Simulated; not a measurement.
# CaBrF3, a composed functional: a self-consistent calculation at fixed positions

Program: an electronic-structure code (development build), plane waves with its own PAW datasets. The system is an isolated atom, molecule or cluster in a periodic box.

## Input

Lengths are in Å, energies in eV and positions fractional. Keys for the starting density, mixing and convergence are left out.

```yaml
crystal:
  lattice:
    - [11.265787, 0.0, 0.0]
    - [0.0, 10.306242, 0.0]
    - [0.0, 0.0, 10.779846]
  atoms:
    - { symbol: Ca, position: [0.536092134, 0.488967609, 0.518163667] }
    - { symbol: Br, position: [0.328854288, 0.359471706, 0.527252818] }
    - { symbol: F, position: [0.53427029, 0.640528294, 0.656321394] }
    - { symbol: F, position: [0.552725394, 0.571289943, 0.343678606] }
    - { symbol: F, position: [0.671145712, 0.363834138, 0.555628273] }
kpoints:
  mp_grid: { grid: [1, 1, 1], shift: [0, 0, 0] }
magnetization:
  spin_polarized: false
scf:
  occupations: { method: fermi_dirac }
hamiltonian:
  pseudopotentials: { kind: paw }
  xc:
    exchange: pbe
    correlation: pbe
    exx: { coeff: 0.196, omega: 0.323 }
basis:
  ecutwfc: 420
```

## Result

- Free energy: -7023.8467 eV per cell, -1404.7693 eV per atom (its zero depends on the PAW datasets)
- Valence electrons: 38
- k-points at the start of the run: 1
- Spin: not polarised

Electrons near each atom are the smooth valence density's integral over a sphere (radii in Å: Ca 1.40, Br 1.40, F 0.96). The spheres may overlap, only waves up to 11 Å⁻¹ are summed, and the values aren't ionic charges.

| Atom | Electrons |
|---|---|
| Ca 1 | 8.78 |
| Br 2 | 5.78 |
| F 3 | 6.55 |
| F 4 | 6.58 |
| F 5 | 6.59 |

Long-wave Fourier components of the smooth valence density, as its integral over the cell times exp(-iG·r), in electrons:

| h k l | d, Å | Re | Im |
|---|---|---|---|
| 1 0 0 | 11.266 | -28.8 | 6.48 |
| 0 0 1 | 10.780 | -29.6 | 4.53 |
| 0 1 0 | 10.306 | -28.4 | -2.32 |
| 1 0 1 | 7.789 | 20.8 | -7.27 |
| 1 0 -1 | 7.789 | 22.3 | -1.81 |
| 1 1 0 | 7.604 | 21.0 | -8.42 |
| 1 -1 0 | 7.604 | 23.8 | -2.67 |
| 0 1 1 | 7.449 | 22.9 | 3.82 |
| 0 1 -1 | 7.449 | 21.5 | 7.01 |
| 1 1 1 | 6.214 | -15.7 | 4.93 |
| 1 1 -1 | 6.214 | -17.3 | 2.19 |
| 1 -1 1 | 6.214 | -18.0 | 4.25 |
| 1 -1 -1 | 6.214 | -16.9 | 4.72 |
| 2 0 0 | 5.633 | 11.9 | -11.5 |

This state isn't known to be the ground state.
